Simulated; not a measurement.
# O4Cs4V4, PBE +U: a self-consistent calculation at fixed positions

Program: an electronic-structure code (development build), plane waves with its own PAW datasets. The cell is a known structure type with other elements put in, at an estimated volume. It was generated, and needn't be a real material.

## Input

Lengths are in Å, energies in eV and positions fractional. Keys for the starting density, mixing and convergence are left out.

```yaml
crystal:
  lattice:
    - [-10.35799361, 0.0, 0.0]
    - [0.0, 0.0, 6.00686159]
    - [0.0, 5.21260019, 3.0034313]
  atoms:
    - { symbol: O, position: [0.375, 0.1337, 0.7342], spin: 0.0 }
    - { symbol: O, position: [0.875, 0.1337, 0.7342], spin: 0.0 }
    - { symbol: O, position: [0.125, 0.8679, 0.2658], spin: 0.0 }
    - { symbol: O, position: [0.625, 0.8679, 0.2658], spin: 0.0 }
    - { symbol: Cs, position: [0.375, 0.6725, 0.655], spin: 0.0 }
    - { symbol: Cs, position: [0.875, 0.6725, 0.655], spin: 0.0 }
    - { symbol: Cs, position: [0.125, 0.3275, 0.345], spin: 0.0 }
    - { symbol: Cs, position: [0.625, 0.3275, 0.345], spin: 0.0 }
    - { symbol: V, position: [0.0, 0.0062, 0.0], spin: 2.0 }
    - { symbol: V, position: [0.5, 0.0062, 0.0], spin: 2.0 }
    - { symbol: V, position: [0.25, 0.0062, 0.0], spin: -2.0 }
    - { symbol: V, position: [0.75, 0.0062, 0.0], spin: -2.0 }
kpoints:
  mp_grid: { grid: [2, 4, 4], shift: [0.0, 0.0, 0.0] }
magnetization:
  spin_polarized: true
scf:
  occupations: { method: fermi_dirac }
hamiltonian:
  pseudopotentials: { kind: paw }
  xc: pbe
  hubbard:
    projectors: all-electron-ortho-atomic
    sites: [{ species: V, l: d, u_eff: 3.34 }]
basis:
  ecutwfc: 420
```

## Result

- Free energy: -36594.7112 eV per cell, -3049.5593 eV per atom (its zero depends on the PAW datasets)
- Energy extrapolated to zero smearing: -36594.6663 eV per cell
- Valence electrons: 112
- k-points at the start of the run: 20 (the crystal's symmetry wasn't imposed)
- Spin: collinear
- Total spin moment of the cell: about 1.3 μB

Electrons near each atom are the smooth valence density's integral over a sphere (radii in Å: O 0.95, Cs 1.40, V 1.40). The spheres may overlap, only waves up to 11 Å⁻¹ are summed, and the values aren't ionic charges. The spin moments are the program's own, from other spheres that don't overlap.

| Atom | Electrons | Spin moment, μB |
|---|---|---|
| O 1 | 5.71 | 0.04 |
| O 2 | 5.72 | 0.00 |
| O 3 | 5.71 | 0.04 |
| O 4 | 5.72 | 0.00 |
| Cs 5 | 6.70 | 0.01 |
| Cs 6 | 6.70 | 0.00 |
| Cs 7 | 6.70 | 0.01 |
| Cs 8 | 6.70 | 0.00 |
| V 9 | 12.60 | 1.89 |
| V 10 | 12.60 | 1.89 |
| V 11 | 12.51 | -1.38 |
| V 12 | 12.61 | -1.86 |

Long-wave Fourier components of the smooth valence density, as its integral over the cell times exp(-iG·r), in electrons:

| h k l | d, Å | Re | Im |
|---|---|---|---|
| 1 0 0 | 10.358 | 0.00 | 0.09 |
| 0 0 1 | 5.213 | 28.0 | 0.00 |
| 0 1 1 | 5.205 | 47.7 | -1.80 |
| 0 1 0 | 5.205 | 47.7 | -1.80 |
| 2 0 0 | 5.179 | 0.06 | 0.00 |
| 1 0 1 | 4.656 | 0.00 | 0.09 |
| 1 0 -1 | 4.656 | 0.00 | -0.04 |
| 1 1 1 | 4.651 | 0.00 | 0.14 |
| 1 -1 -1 | 4.651 | 0.00 | 0.06 |
| 1 1 0 | 4.651 | 0.00 | 0.06 |
| 1 -1 0 | 4.651 | 0.00 | 0.14 |
| 2 0 1 | 3.674 | -33.8 | 0.00 |
| 2 0 -1 | 3.674 | 33.9 | 0.00 |
| 2 1 1 | 3.671 | 0.04 | 0.05 |

This state isn't known to be the ground state.
